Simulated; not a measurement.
# Gd2O2Cl2, r2SCAN50: a self-consistent calculation at fixed positions

Program: an electronic-structure code (development build), plane waves with its own PAW datasets. The cell is a known structure type with other elements put in, at an estimated volume. It was generated, and needn't be a real material.

## Input

Lengths are in Å, energies in eV and positions fractional. Keys for the starting density, mixing and convergence are left out.

```yaml
crystal:
  lattice:
    - [3.928737, 0.0, 0.0]
    - [0.0, 3.928737, 0.0]
    - [0.0, 0.0, 6.640502]
  atoms:
    - { symbol: Gd, position: [0.0, 0.5, 0.18], spin: 7.0 }
    - { symbol: Gd, position: [0.5, 0.0, 0.82], spin: -7.0 }
    - { symbol: O, position: [0.0, 0.0, 0.0] }
    - { symbol: O, position: [0.5, 0.5, 0.0] }
    - { symbol: Cl, position: [0.0, 0.5, 0.64] }
    - { symbol: Cl, position: [0.5, 0.0, 0.36] }
kpoints:
  mp_grid: { grid: [3, 3, 2], shift: [0, 0, 0] }
magnetization:
  spin_polarized: true
scf:
  occupations: { method: fermi_dirac, width: 0.0288 }
hamiltonian:
  pseudopotentials: { kind: paw }
  xc: r2scan50
basis:
  ecutwfc: 500
```

## Result

The hybrid ran on the mesh above. Its free energy and density were then corrected to a 5×5×3 mesh, by adding the change that an r2SCAN run showed between the two meshes.

- Free energy: -22002.1512 eV per cell, -3667.0252 eV per atom (its zero depends on the PAW datasets)
- Valence electrons: 62
- k-points at the start of the run: 6
- Spin: collinear
- Total spin moment of the cell: about 0.0 μB

Electrons near each atom are the smooth valence density's integral over a sphere (radii in Å: Gd 1.40, O 0.95, Cl 1.28). The spheres may overlap, only waves up to 11 Å⁻¹ are summed, and the values aren't ionic charges. The spin moments are the program's own, from other spheres that don't overlap.

| Atom | Electrons | Spin moment, μB |
|---|---|---|
| Gd 1 | 15.63 | 6.92 |
| Gd 2 | 15.63 | -6.92 |
| O 3 | 5.83 | 0.00 |
| O 4 | 5.83 | 0.00 |
| Cl 5 | 6.32 | 0.00 |
| Cl 6 | 6.32 | 0.00 |

Long-wave Fourier components of the smooth valence density, as its integral over the cell times exp(-iG·r), in electrons:

| h k l | d, Å | Re | Im |
|---|---|---|---|
| 0 0 1 | 6.641 | 17.1 | 0.00 |
| 0 1 1 | 3.381 | 0.00 | 14.2 |
| 0 1 -1 | 3.381 | 0.00 | -14.2 |
| 1 0 1 | 3.381 | 0.00 | -14.2 |
| 1 0 -1 | 3.381 | 0.00 | 14.2 |
| 0 0 2 | 3.320 | -5.91 | 0.00 |
| 1 1 0 | 2.778 | -16.9 | 0.00 |
| 1 -1 0 | 2.778 | -16.9 | 0.00 |
| 1 1 1 | 2.563 | 4.13 | 0.00 |
| 1 1 -1 | 2.563 | 4.13 | 0.00 |
| 1 -1 1 | 2.563 | 4.13 | 0.00 |
| 1 -1 -1 | 2.563 | 4.13 | 0.00 |
| 0 1 2 | 2.536 | 0.00 | 18.9 |
| 0 1 -2 | 2.536 | 0.00 | -18.9 |

This state isn't known to be the ground state.
